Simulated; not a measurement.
# Ta4Mn8, r2SCAN: a self-consistent calculation at fixed positions

Program: an electronic-structure code (development build), plane waves with its own PAW datasets. The cell matches entry 1539270 of the Crystallography Open Database, at 0.976 times its volume per atom.

## Input

Lengths are in Å, energies in eV and positions fractional. Keys for the starting density, mixing and convergence are left out.

```yaml
crystal:
  lattice:
    - [4.7668981, 0.0, 0.0]
    - [-2.38344905, 4.12825675, 0.0]
    - [0.0, 0.0, 7.88730206]
  atoms:
    - { symbol: Ta, position: [0.3333, 0.6667, 0.07] }
    - { symbol: Ta, position: [0.6666, 0.3333, 0.57] }
    - { symbol: Ta, position: [0.3333, 0.6667, 0.43] }
    - { symbol: Ta, position: [0.6667, 0.3334, 0.93] }
    - { symbol: Mn, position: [0.0, 0.0, 0.0] }
    - { symbol: Mn, position: [0.0, 0.0, 0.5] }
    - { symbol: Mn, position: [0.17, 0.34, 0.25] }
    - { symbol: Mn, position: [0.83, 0.17, 0.75] }
    - { symbol: Mn, position: [0.66, 0.83, 0.25] }
    - { symbol: Mn, position: [0.83, 0.66, 0.75] }
    - { symbol: Mn, position: [0.17, 0.83, 0.25] }
    - { symbol: Mn, position: [0.34, 0.17, 0.75] }
kpoints:
  mp_grid: { grid: [4, 4, 3], shift: [0.0, 0.0, 0.0] }
magnetization:
  spin_polarized: false
scf:
  occupations: { method: fermi_dirac }
  lower_state_search: "off"
hamiltonian:
  pseudopotentials: { kind: paw }
  xc: r2scan
basis:
  ecutwfc: 500
```

## Result

- Free energy: -70977.4157 eV per cell, -5914.7846 eV per atom (its zero depends on the PAW datasets)
- Energy extrapolated to zero smearing: -70977.1515 eV per cell
- Valence electrons: 172
- k-points at the start of the run: 17
- Spin: not polarised

Electrons near each atom are the smooth valence density's integral over a sphere (radii in Å: Ta 1.40, Mn 1.40). The spheres may overlap, only waves up to 11 Å⁻¹ are summed, and the values aren't ionic charges.

| Atom | Electrons |
|---|---|
| Ta 1 | 13.23 |
| Ta 2 | 13.23 |
| Ta 3 | 13.23 |
| Ta 4 | 13.23 |
| Mn 5 | 15.14 |
| Mn 6 | 15.14 |
| Mn 7 | 16.93 |
| Mn 8 | 16.92 |
| Mn 9 | 16.93 |
| Mn 10 | 16.93 |
| Mn 11 | 16.92 |
| Mn 12 | 16.93 |

Long-wave Fourier components of the smooth valence density, as its integral over the cell times exp(-iG·r), in electrons:

| h k l | d, Å | Re | Im |
|---|---|---|---|
| 0 1 0 | 4.128 | 17.0 | 0.00 |
| 1 0 0 | 4.128 | 17.0 | 0.00 |
| 1 -1 0 | 4.128 | 17.0 | -0.01 |
| 0 0 2 | 3.944 | -26.5 | 0.00 |
| 0 1 1 | 3.658 | 33.3 | 0.00 |
| 0 1 -1 | 3.658 | -33.3 | 0.00 |
| 1 0 1 | 3.658 | -33.3 | 0.00 |
| 1 0 -1 | 3.658 | 33.3 | 0.00 |
| 1 -1 1 | 3.658 | 33.3 | 0.00 |
| 1 -1 -1 | 3.658 | -33.3 | 0.00 |
| 0 1 2 | 2.852 | 3.81 | 0.00 |
| 0 1 -2 | 2.852 | 3.82 | 0.00 |
| 1 0 2 | 2.852 | 3.81 | 0.00 |
| 1 0 -2 | 2.852 | 3.82 | 0.00 |

This state isn't known to be the ground state.
